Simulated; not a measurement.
# V4O10Na2, PBE +U: a self-consistent calculation at fixed positions

Program: an electronic-structure code (development build), plane waves with its own PAW datasets. The cell is strained, with displaced atoms. It was generated, and needn't be a real material.

## Input

Lengths are in Å, energies in eV and positions fractional. Keys for the starting density, mixing and convergence are left out.

```yaml
crystal:
  lattice:
    - [11.37552301, 0.05294403, -0.13202058]
    - [0.01689753, 3.71903104, -0.00574062]
    - [-0.056025, -0.00763296, 4.85171511]
  atoms:
    - { symbol: V, position: [0.09470858, 0.73291399, 0.60357496], spin: 2.0 }
    - { symbol: V, position: [0.39863898, 0.74751911, 0.61079737], spin: 2.0 }
    - { symbol: V, position: [0.59800006, 0.24056642, 0.39751914], spin: 2.0 }
    - { symbol: V, position: [0.90574127, 0.26097295, 0.39401395], spin: 2.0 }
    - { symbol: O, position: [0.25025011, 0.761865, 0.47369123] }
    - { symbol: O, position: [0.74063216, 0.2643303, 0.5250311] }
    - { symbol: O, position: [0.1171845, 0.74366003, 0.93758915] }
    - { symbol: O, position: [0.38978003, 0.75419562, 0.94707103] }
    - { symbol: O, position: [0.61614743, 0.26272576, 0.06208907] }
    - { symbol: O, position: [0.88820727, 0.24057221, 0.06294138] }
    - { symbol: O, position: [0.07163029, 0.25701969, 0.48973365] }
    - { symbol: O, position: [0.4285548, 0.28030462, 0.49005182] }
    - { symbol: O, position: [0.57734331, 0.75613438, 0.50657657] }
    - { symbol: O, position: [0.91790678, 0.7586343, 0.53038951] }
    - { symbol: Na, position: [0.25337634, 0.26782424, 0.13954601] }
    - { symbol: Na, position: [0.75287133, 0.75142528, 0.85586981] }
kpoints:
  mp_grid: { grid: [2, 5, 4], shift: [0.5, 0.5, 0.5] }
magnetization:
  spin_polarized: true
scf:
  occupations: { method: fermi_dirac }
hamiltonian:
  pseudopotentials: { kind: paw }
  xc: pbe
  hubbard:
    projectors: all-electron-ortho-atomic
    sites: [{ species: V, l: d, u_eff: 5.38 }]
basis:
  ecutwfc: 420
```

## Result

- Free energy: -20287.7633 eV per cell, -1267.9852 eV per atom (its zero depends on the PAW datasets)
- Energy extrapolated to zero smearing: -20287.7476 eV per cell
- Valence electrons: 130
- k-points at the start of the run: 20
- Spin: collinear
- Total spin moment of the cell: about 2.0 μB

Electrons near each atom are the smooth valence density's integral over a sphere (radii in Å: V 1.40, O 0.95, Na 1.40). The spheres may overlap, only waves up to 11 Å⁻¹ are summed, and the values aren't ionic charges. The spin moments are the program's own, from other spheres that don't overlap.

| Atom | Electrons | Spin moment, μB |
|---|---|---|
| V 1 | 13.66 | 0.55 |
| V 2 | 13.76 | 0.53 |
| V 3 | 14.02 | 0.06 |
| V 4 | 13.65 | 0.72 |
| O 5 | 5.73 | -0.23 |
| O 6 | 5.76 | -0.04 |
| O 7 | 5.70 | -0.10 |
| O 8 | 5.70 | -0.09 |
| O 9 | 5.67 | -0.01 |
| O 10 | 5.73 | -0.11 |
| O 11 | 5.79 | -0.04 |
| O 12 | 5.76 | -0.04 |
| O 13 | 5.73 | -0.02 |
| O 14 | 5.74 | -0.04 |
| Na 15 | 8.26 | 0.00 |
| Na 16 | 8.27 | 0.00 |

Long-wave Fourier components of the smooth valence density, as the integral over the cell of the density times exp(-iG·r), in electrons:

| h k l | d, Å | Re | Im |
|---|---|---|---|
| 1 0 0 | 11.373 | -0.03 | 0.34 |
| 2 0 0 | 5.686 | 4.11 | 0.25 |
| 0 0 1 | 4.851 | -35.2 | 0.68 |
| 1 0 -1 | 4.500 | -5.19 | -1.26 |
| 1 0 1 | 4.425 | 4.83 | -0.11 |
| 3 0 0 | 3.791 | 2.08 | 0.47 |
| 2 0 -1 | 3.733 | -17.5 | 1.21 |
| 0 1 0 | 3.719 | -2.95 | 0.16 |
| 2 0 1 | 3.649 | -18.4 | 1.00 |
| 1 1 0 | 3.544 | 19.6 | 1.54 |
| 1 -1 0 | 3.525 | -20.7 | 1.16 |
| 2 1 0 | 3.126 | -1.21 | -0.99 |
| 2 -1 0 | 3.099 | 1.02 | 1.38 |
| 3 0 -1 | 3.021 | -37.1 | 0.09 |

This state isn't known to be the ground state.
